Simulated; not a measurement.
# Ba2Co2Cl6, r2SCAN +U: a self-consistent calculation at fixed positions

Program: an electronic-structure code (development build), plane waves with its own PAW datasets. The cell is a known structure type with other elements put in, at an estimated volume. It was generated, and needn't be a real material.

## Input

Lengths are in Å, energies in eV and positions fractional. Keys for the starting density, mixing and convergence are left out.

```yaml
crystal:
  lattice:
    - [6.849697, 0.0, 0.0]
    - [-3.424849, 5.932017, 0.0]
    - [0.0, 0.0, 5.392409]
  atoms:
    - { symbol: Ba, position: [0.33333, 0.66667, 0.24064] }
    - { symbol: Ba, position: [0.66667, 0.33333, 0.74064] }
    - { symbol: Co, position: [0.0, 0.0, 0.99046] }
    - { symbol: Co, position: [0.0, 0.0, 0.49046] }
    - { symbol: Cl, position: [0.16846, 0.33692, 0.73768] }
    - { symbol: Cl, position: [0.66308, 0.83154, 0.74047] }
    - { symbol: Cl, position: [0.16846, 0.83154, 0.74047] }
    - { symbol: Cl, position: [0.83154, 0.66308, 0.24047] }
    - { symbol: Cl, position: [0.33692, 0.16846, 0.24047] }
    - { symbol: Cl, position: [0.83154, 0.16846, 0.24047] }
kpoints:
  mp_grid: { grid: [3, 3, 4], shift: [0.0, 0.0, 0.0] }
magnetization:
  spin_polarized: false
scf:
  occupations: { method: gaussian, width: 0.0795 }
  lower_state_search: "off"
hamiltonian:
  pseudopotentials: { kind: paw }
  xc: r2scan
  hubbard:
    projectors: all-electron-ortho-atomic
    sites: [{ species: Co, l: d, u_eff: 6.9 }]
basis:
  ecutwfc: 500
```

## Result

- Free energy: -28702.0158 eV per cell, -2870.2016 eV per atom (its zero depends on the PAW datasets)
- Energy extrapolated to zero smearing: -28701.9977 eV per cell
- Valence electrons: 96
- k-points at the start of the run: 14
- Spin: not polarised

Electrons near each atom are the smooth valence density's integral over a sphere (radii in Å: Ba 1.40, Co 1.39, Cl 1.28). The spheres may overlap, only waves up to 11 Å⁻¹ are summed, and the values aren't ionic charges.

| Atom | Electrons |
|---|---|
| Ba 1 | 7.28 |
| Ba 2 | 7.28 |
| Co 3 | 16.67 |
| Co 4 | 16.63 |
| Cl 5 | 6.33 |
| Cl 6 | 6.33 |
| Cl 7 | 6.33 |
| Cl 8 | 6.33 |
| Cl 9 | 6.33 |
| Cl 10 | 6.33 |

Eigenvalues of the Hubbard occupation matrices (for one spin):

- Co 3 3d: 0.53 0.55 0.98 0.98 0.98
- Co 4 3d: 0.07 0.97 0.97 0.98 0.99

Long-wave Fourier components of the smooth valence density, as its integral over the cell times exp(-iG·r), in electrons:

| h k l | d, Å | Re | Im |
|---|---|---|---|
| 0 1 0 | 5.932 | 29.5 | 0.00 |
| 1 0 0 | 5.932 | 29.5 | 0.00 |
| 1 -1 0 | 5.932 | 29.5 | 0.00 |
| 0 0 1 | 5.392 | -0.08 | -0.01 |
| 0 1 1 | 3.990 | 0.21 | 0.08 |
| 0 1 -1 | 3.990 | -0.06 | 0.07 |
| 1 0 1 | 3.990 | -0.29 | 0.07 |
| 1 0 -1 | 3.990 | 0.26 | 0.07 |
| 1 -1 1 | 3.990 | 0.26 | -0.07 |
| 1 -1 -1 | 3.990 | -0.29 | -0.07 |
| 1 1 0 | 3.425 | 27.0 | 0.00 |
| 1 -2 0 | 3.425 | 27.0 | 0.00 |
| 2 -1 0 | 3.425 | 26.9 | 0.00 |
| 0 2 0 | 2.966 | 11.5 | 0.00 |

A later search on this cell and these settings reached a state 196 meV per atom lower, so the state above isn't the ground state.
